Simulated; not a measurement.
# Mo3NIn, ωPBEh: a self-consistent calculation at fixed positions

Program: an electronic-structure code (development build), plane waves with its own PAW datasets. The cell is a known structure type with other elements put in, at an estimated volume. It was generated, and needn't be a real material.

## Input

Lengths are in Å, energies in eV and positions fractional. Keys for the starting density, mixing and convergence are left out.

```yaml
crystal:
  lattice:
    - [4.308065, 0.0, 0.0]
    - [0.0, 4.308065, 0.0]
    - [0.0, 0.0, 4.308065]
  atoms:
    - { symbol: Mo, position: [0.5, 0.5, 0.0], spin: 2.0 }
    - { symbol: Mo, position: [0.0, 0.5, 0.5], spin: -2.0 }
    - { symbol: Mo, position: [0.5, 0.0, 0.5], spin: 2.0 }
    - { symbol: "N", position: [0.5, 0.5, 0.5] }
    - { symbol: In, position: [0.0, 0.0, 0.0] }
kpoints:
  mp_grid: { grid: [4, 4, 4], shift: [0, 0, 0] }
magnetization:
  spin_polarized: true
scf:
  occupations: { method: fermi_dirac }
hamiltonian:
  pseudopotentials: { kind: paw }
  xc: wpbeh
basis:
  ecutwfc: 420
```

## Result

- Free energy: -20851.1646 eV per cell, -4170.2329 eV per atom (its zero depends on the PAW datasets)
- Energy extrapolated to zero smearing: -20851.1296 eV per cell
- Valence electrons: 60
- k-points at the start of the run: 18
- Spin: collinear
- Total spin moment of the cell: about 0.2 μB

Electrons near each atom are the smooth valence density's integral over a sphere (radii in Å: Mo 1.40, N 1.02, In 1.40). The spheres may overlap, only waves up to 11 Å⁻¹ are summed, and the values aren't ionic charges. The spin moments are the program's own, from other spheres that don't overlap.

| Atom | Electrons | Spin moment, μB |
|---|---|---|
| Mo 1 | 12.58 | 0.35 |
| Mo 2 | 12.57 | -0.59 |
| Mo 3 | 12.58 | 0.35 |
| N 4 | 5.08 | 0.00 |
| In 5 | 11.59 | 0.00 |

Long-wave Fourier components of the smooth valence density, as its integral over the cell times exp(-iG·r), in electrons:

| h k l | d, Å | Re | Im |
|---|---|---|---|
| 0 0 1 | 4.308 | -4.56 | 0.00 |
| 0 1 0 | 4.308 | -4.56 | 0.00 |
| 1 0 0 | 4.308 | -4.57 | 0.00 |
| 0 1 1 | 3.046 | 3.21 | 0.00 |
| 0 1 -1 | 3.046 | 3.21 | 0.00 |
| 1 0 1 | 3.046 | 3.22 | 0.00 |
| 1 0 -1 | 3.046 | 3.22 | 0.00 |
| 1 1 0 | 3.046 | 3.22 | 0.00 |
| 1 -1 0 | 3.046 | 3.22 | 0.00 |
| 1 1 1 | 2.487 | 21.7 | 0.00 |
| 1 1 -1 | 2.487 | 21.7 | 0.00 |
| 1 -1 1 | 2.487 | 21.7 | 0.00 |
| 1 -1 -1 | 2.487 | 21.7 | 0.00 |
| 0 0 2 | 2.154 | 22.3 | 0.00 |

This state isn't known to be the ground state.
